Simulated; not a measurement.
# Se8Sm6, PBE: a self-consistent calculation at fixed positions

Program: an electronic-structure code (development build), plane waves with its own PAW datasets. The cell is strained, with displaced atoms. It was generated, and needn't be a real material.

## Input

Lengths are in Å, energies in eV and positions fractional. Keys for the starting density, mixing and convergence are left out.

```yaml
crystal:
  lattice:
    - [-4.5198, 4.473113, 4.580157]
    - [4.536266, -4.514809, 4.63832]
    - [4.509638, 4.504648, -4.621854]
  atoms:
    - { symbol: Se, position: [0.163266, 0.167222, 0.179699] }
    - { symbol: Se, position: [0.830324, 0.488313, 0.983085] }
    - { symbol: Se, position: [0.510023, 0.017087, 0.338564] }
    - { symbol: Se, position: [0.0019, 0.827075, 0.499942] }
    - { symbol: Se, position: [0.331646, 0.498873, 0.986022] }
    - { symbol: Se, position: [0.671114, 0.668149, 0.679665] }
    - { symbol: Se, position: [0.012605, 0.330086, 0.493985] }
    - { symbol: Se, position: [0.50258, 0.016408, 0.838628] }
    - { symbol: Sm, position: [0.252814, 0.623025, 0.366781] }
    - { symbol: Sm, position: [0.366908, 0.247018, 0.621661] }
    - { symbol: Sm, position: [0.742079, 0.865975, 0.12457] }
    - { symbol: Sm, position: [0.12651, 0.755394, 0.866293] }
    - { symbol: Sm, position: [0.622508, 0.376734, 0.23884] }
    - { symbol: Sm, position: [0.871998, 0.124964, 0.747043] }
kpoints:
  mp_grid: { grid: [3, 3, 3], shift: [0.0, 0.5, 0.0] }
magnetization:
  spin_polarized: false
scf:
  occupations: { method: fermi_dirac }
  lower_state_search: "off"
hamiltonian:
  pseudopotentials: { kind: paw }
  xc: pbe
basis:
  ecutwfc: 420
```

## Result

- Free energy: -93218.8603 eV per cell, -6658.4900 eV per atom (its zero depends on the PAW datasets)
- Energy extrapolated to zero smearing: -93216.3840 eV per cell
- Valence electrons: 224
- k-points at the start of the run: 14
- Spin: not polarised

Electrons near each atom are the smooth valence density's integral over a sphere (radii in Å: Se 1.40, Sm 1.40). The spheres may overlap, only waves up to 11 Å⁻¹ are summed, and the values aren't ionic charges.

| Atom | Electrons |
|---|---|
| Se 1 | 15.03 |
| Se 2 | 15.04 |
| Se 3 | 15.03 |
| Se 4 | 15.03 |
| Se 5 | 15.05 |
| Se 6 | 15.03 |
| Se 7 | 15.03 |
| Se 8 | 15.04 |
| Sm 9 | 13.59 |
| Sm 10 | 13.64 |
| Sm 11 | 13.61 |
| Sm 12 | 13.61 |
| Sm 13 | 13.60 |
| Sm 14 | 13.60 |

Long-wave Fourier components of the smooth valence density, as the integral over the cell of the density times exp(-iG·r), in electrons:

| h k l | d, Å | Re | Im |
|---|---|---|---|
| 0 1 0 | 6.468 | -0.36 | -3.60 |
| 0 1 -1 | 6.461 | -0.65 | 2.06 |
| 1 0 -1 | 6.445 | -2.05 | 3.18 |
| 1 0 0 | 6.402 | -0.34 | -0.28 |
| 1 -1 0 | 6.379 | 0.98 | -0.78 |
| 0 0 1 | 6.365 | 0.37 | 2.16 |
| 1 1 -1 | 4.609 | 2.85 | -2.33 |
| 1 -1 -1 | 4.523 | -3.74 | -0.20 |
| 1 -1 1 | 4.489 | 0.78 | -1.18 |
| 0 2 -1 | 3.752 | 17.8 | 9.23 |
| 1 1 -2 | 3.740 | 15.5 | -5.42 |
| 1 1 0 | 3.726 | -17.3 | 10.2 |
| 2 0 -1 | 3.720 | -12.5 | -3.42 |
| 1 -2 0 | 3.712 | -18.3 | 3.07 |

This state isn't known to be the ground state. Spin polarisation was switched off, and a magnetic state may lie much lower.
